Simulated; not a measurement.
# Nd4In2S10, r2SCAN: a self-consistent calculation at fixed positions

Program: an electronic-structure code (development build), plane waves with its own PAW datasets. The cell is a known structure type with other elements put in, at an estimated volume. It was generated, and needn't be a real material.

## Input

Lengths are in Å, energies in eV and positions fractional. Keys for the starting density, mixing and convergence are left out.

```yaml
crystal:
  lattice:
    - [7.698563, 0.0, 0.0]
    - [0.0, 11.111859, 0.0]
    - [0.0, 0.0, 3.890042]
  atoms:
    - { symbol: Nd, position: [0.43909, 0.16988, 0.5] }
    - { symbol: Nd, position: [0.56091, 0.83012, 0.5] }
    - { symbol: Nd, position: [0.93909, 0.33012, 0.5] }
    - { symbol: Nd, position: [0.06091, 0.66988, 0.5] }
    - { symbol: In, position: [0.0, 0.0, 0.0] }
    - { symbol: In, position: [0.5, 0.5, 0.0] }
    - { symbol: S, position: [0.8162, 0.0772, 0.5] }
    - { symbol: S, position: [0.1838, 0.9228, 0.5] }
    - { symbol: S, position: [0.3162, 0.4228, 0.5] }
    - { symbol: S, position: [0.6838, 0.5772, 0.5] }
    - { symbol: S, position: [0.1544, 0.20048, 0.0] }
    - { symbol: S, position: [0.8456, 0.79952, 0.0] }
    - { symbol: S, position: [0.6544, 0.29952, 0.0] }
    - { symbol: S, position: [0.3456, 0.70048, 0.0] }
    - { symbol: S, position: [0.5, 0.0, 0.0] }
    - { symbol: S, position: [0.0, 0.5, 0.0] }
kpoints:
  mp_grid: { grid: [3, 2, 5], shift: [0.5, 0.5, 0.0] }
magnetization:
  spin_polarized: false
scf:
  occupations: { method: fermi_dirac }
  lower_state_search: standard
hamiltonian:
  pseudopotentials: { kind: paw }
  xc: r2scan
basis:
  ecutwfc: 500
```

## Result

- Free energy: -49678.1028 eV per cell, -3104.8814 eV per atom (its zero depends on the PAW datasets)
- Energy extrapolated to zero smearing: -49677.4185 eV per cell
- Valence electrons: 142
- k-points at the start of the run: 15 (the crystal's symmetry wasn't imposed)
- Spin: not polarised

Electrons near each atom are the smooth valence density's integral over a sphere (radii in Å: Nd 1.40, In 1.40, S 1.32). The spheres may overlap, only waves up to 11 Å⁻¹ are summed, and the values aren't ionic charges.

| Atom | Electrons |
|---|---|
| Nd 1 | 11.44 |
| Nd 2 | 11.44 |
| Nd 3 | 11.44 |
| Nd 4 | 11.44 |
| In 5 | 11.54 |
| In 6 | 11.54 |
| S 7 | 5.37 |
| S 8 | 5.37 |
| S 9 | 5.37 |
| S 10 | 5.37 |
| S 11 | 5.41 |
| S 12 | 5.41 |
| S 13 | 5.41 |
| S 14 | 5.41 |
| S 15 | 5.42 |
| S 16 | 5.42 |

Long-wave Fourier components of the smooth valence density, as its integral over the cell times exp(-iG·r), in electrons:

| h k l | d, Å | Re | Im |
|---|---|---|---|
| 1 1 0 | 6.328 | 2.65 | 0.00 |
| 1 -1 0 | 6.328 | 2.65 | 0.00 |
| 0 2 0 | 5.556 | 3.40 | 0.00 |
| 1 2 0 | 4.505 | -7.27 | 0.00 |
| 1 -2 0 | 4.505 | 7.27 | 0.00 |
| 0 0 1 | 3.890 | -8.23 | 0.00 |
| 2 0 0 | 3.849 | 34.4 | 0.00 |
| 2 1 0 | 3.637 | 11.8 | 0.00 |
| 2 -1 0 | 3.637 | -11.8 | 0.00 |
| 1 3 0 | 3.338 | 32.1 | 0.00 |
| 1 -3 0 | 3.338 | 32.1 | 0.00 |
| 1 1 1 | 3.314 | 20.8 | 0.00 |
| 1 1 -1 | 3.314 | 20.8 | 0.00 |
| 1 -1 1 | 3.314 | 20.8 | 0.00 |

This state isn't known to be the ground state.
